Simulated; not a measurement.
# Mn2Pb2F10, PBE: a self-consistent calculation at fixed positions

Program: an electronic-structure code (development build), plane waves with its own PAW datasets. The cell is a slab in vacuum. It was generated, and needn't be a real material.

## Input

Lengths are in Å, energies in eV and positions fractional. Keys for the starting density, mixing and convergence are left out.

```yaml
crystal:
  lattice:
    - [3.54777, 0.0, 0.0]
    - [0.367196, -10.057649, 0.0]
    - [0.0, 0.0, 21.27421631]
  atoms:
    - { symbol: Mn, position: [0.53245, 0.997448, 0.39994045] }
    - { symbol: Mn, position: [0.541459, 0.514447, 0.39954468] }
    - { symbol: Pb, position: [0.528947, 0.764147, 0.54619763] }
    - { symbol: Pb, position: [0.046204, 0.220243, 0.4927937] }
    - { symbol: F, position: [0.564402, 0.870094, 0.47478573] }
    - { symbol: F, position: [0.062965, 0.354996, 0.5484597] }
    - { symbol: F, position: [0.003053, 0.114323, 0.55036031] }
    - { symbol: F, position: [0.543937, 0.618177, 0.48317573] }
    - { symbol: F, position: [0.530899, 0.873406, 0.60045532] }
    - { symbol: F, position: [0.075873, 0.370864, 0.42696077] }
    - { symbol: F, position: [0.017112, 0.111768, 0.42518782] }
    - { symbol: F, position: [0.506351, 0.600437, 0.59830496] }
    - { symbol: F, position: [0.067454, 0.740265, 0.55083985] }
    - { symbol: F, position: [0.569786, 0.23878, 0.48327547] }
kpoints:
  mp_grid: { grid: [5, 2, 1], shift: [0.5, 0.5, 0.0] }
magnetization:
  spin_polarized: false
scf:
  occupations: { method: methfessel_paxton, width: 0.1446 }
  lower_state_search: "off"
hamiltonian:
  pseudopotentials: { kind: paw }
  xc: pbe
efield:
  axis: 3
  dipole_correction: true
basis:
  ecutwfc: 420
```

## Result

- Free energy: -39659.8913 eV per cell, -2832.8494 eV per atom (its zero depends on the PAW datasets)
- Energy extrapolated to zero smearing: -39659.8809 eV per cell
- Valence electrons: 128
- k-points at the start of the run: 5
- Spin: not polarised

Electrons near each atom are the smooth valence density's integral over a sphere (radii in Å: Mn 1.40, Pb 1.40, F 0.96). The spheres may overlap, only waves up to 11 Å⁻¹ are summed, and the values aren't ionic charges.

| Atom | Electrons |
|---|---|
| Mn 1 | 14.01 |
| Mn 2 | 13.79 |
| Pb 3 | 15.05 |
| Pb 4 | 15.16 |
| F 5 | 6.83 |
| F 6 | 6.82 |
| F 7 | 7.03 |
| F 8 | 6.74 |
| F 9 | 7.08 |
| F 10 | 6.71 |
| F 11 | 6.87 |
| F 12 | 6.71 |
| F 13 | 7.13 |
| F 14 | 7.11 |

Long-wave Fourier components of the smooth valence density, as its integral over the cell times exp(-iG·r), in electrons:

| h k l | d, Å | Re | Im |
|---|---|---|---|
| 0 0 1 | 21.274 | -115 | -8.17 |
| 0 0 2 | 10.637 | 81.8 | 12.1 |
| 0 1 0 | 10.058 | 3.80 | 1.02 |
| 0 1 1 | 9.093 | -14.8 | -0.13 |
| 0 1 -1 | 9.093 | 7.48 | 1.08 |
| 0 1 2 | 7.308 | 22.4 | -3.14 |
| 0 1 -2 | 7.308 | -15.8 | -5.19 |
| 0 0 3 | 7.091 | -39.9 | -9.74 |
| 0 1 3 | 5.796 | -24.6 | 6.95 |
| 0 1 -3 | 5.796 | 19.2 | 9.30 |
| 0 0 4 | 5.319 | 2.81 | 2.39 |
| 0 2 0 | 5.029 | -5.38 | -5.34 |
| 0 2 1 | 4.894 | 8.31 | -13.0 |
| 0 2 -1 | 4.894 | 11.1 | 23.1 |

This state isn't known to be the ground state.
